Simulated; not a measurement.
# Se2TbRb, r2SCAN: a self-consistent calculation at fixed positions

Program: an electronic-structure code (development build), plane waves with its own PAW datasets. The cell is a known structure type with other elements put in, at an estimated volume. It was generated, and needn't be a real material.

## Input

Lengths are in Å, energies in eV and positions fractional. Keys for the starting density, mixing and convergence are left out.

```yaml
crystal:
  lattice:
    - [2.16008582, 3.7413746, 0.0]
    - [-2.16008582, 3.7413746, 0.0]
    - [-2.16008582, 1.24712188, 7.76467787]
  atoms:
    - { symbol: Se, position: [0.2345, 0.531, 0.7035] }
    - { symbol: Se, position: [0.7655, 0.469, 0.2965] }
    - { symbol: Tb, position: [0.5, 0.0, 0.5] }
    - { symbol: Rb, position: [0.0, 0.0, 0.0] }
kpoints:
  mp_grid: { grid: [5, 5, 3], shift: [0.0, 0.5, 0.5] }
magnetization:
  spin_polarized: false
scf:
  occupations: { method: fermi_dirac, width: 0.0367 }
  lower_state_search: standard
hamiltonian:
  pseudopotentials: { kind: paw }
  xc: r2scan
basis:
  ecutwfc: 500
```

## Result

- Free energy: -24193.3435 eV per cell, -6048.3359 eV per atom (its zero depends on the PAW datasets)
- Energy extrapolated to zero smearing: -24193.3435 eV per cell
- Valence electrons: 60
- k-points at the start of the run: 24
- Spin: not polarised

Electrons near each atom are the smooth valence density's integral over a sphere (radii in Å: Se 1.40, Tb 1.40, Rb 1.40). The spheres may overlap, only waves up to 11 Å⁻¹ are summed, and the values aren't ionic charges.

| Atom | Electrons |
|---|---|
| Se 1 | 15.11 |
| Se 2 | 15.11 |
| Tb 3 | 16.61 |
| Rb 4 | 7.47 |

Long-wave Fourier components of the smooth valence density, as its integral over the cell times exp(-iG·r), in electrons:

| h k l | d, Å | Re | Im |
|---|---|---|---|
| 0 0 1 | 7.765 | -18.1 | 0.00 |
| 0 0 2 | 3.882 | -2.12 | 0.00 |
| 0 1 1 | 3.694 | -5.51 | 0.00 |
| 1 1 0 | 3.694 | -5.53 | 0.00 |
| 1 0 0 | 3.694 | -5.53 | 0.00 |
| 1 0 -1 | 3.562 | -5.84 | 0.00 |
| 1 1 1 | 3.562 | -5.84 | 0.00 |
| 0 1 0 | 3.562 | -5.83 | 0.00 |
| 0 1 2 | 3.148 | 37.3 | 0.00 |
| 1 1 -1 | 3.148 | 37.3 | 0.00 |
| 1 0 1 | 3.148 | 37.3 | 0.00 |
| 1 0 -2 | 2.917 | 2.78 | 0.00 |
| 1 1 2 | 2.917 | 2.78 | 0.00 |
| 0 1 -1 | 2.917 | 2.79 | 0.00 |

This state isn't known to be the ground state.
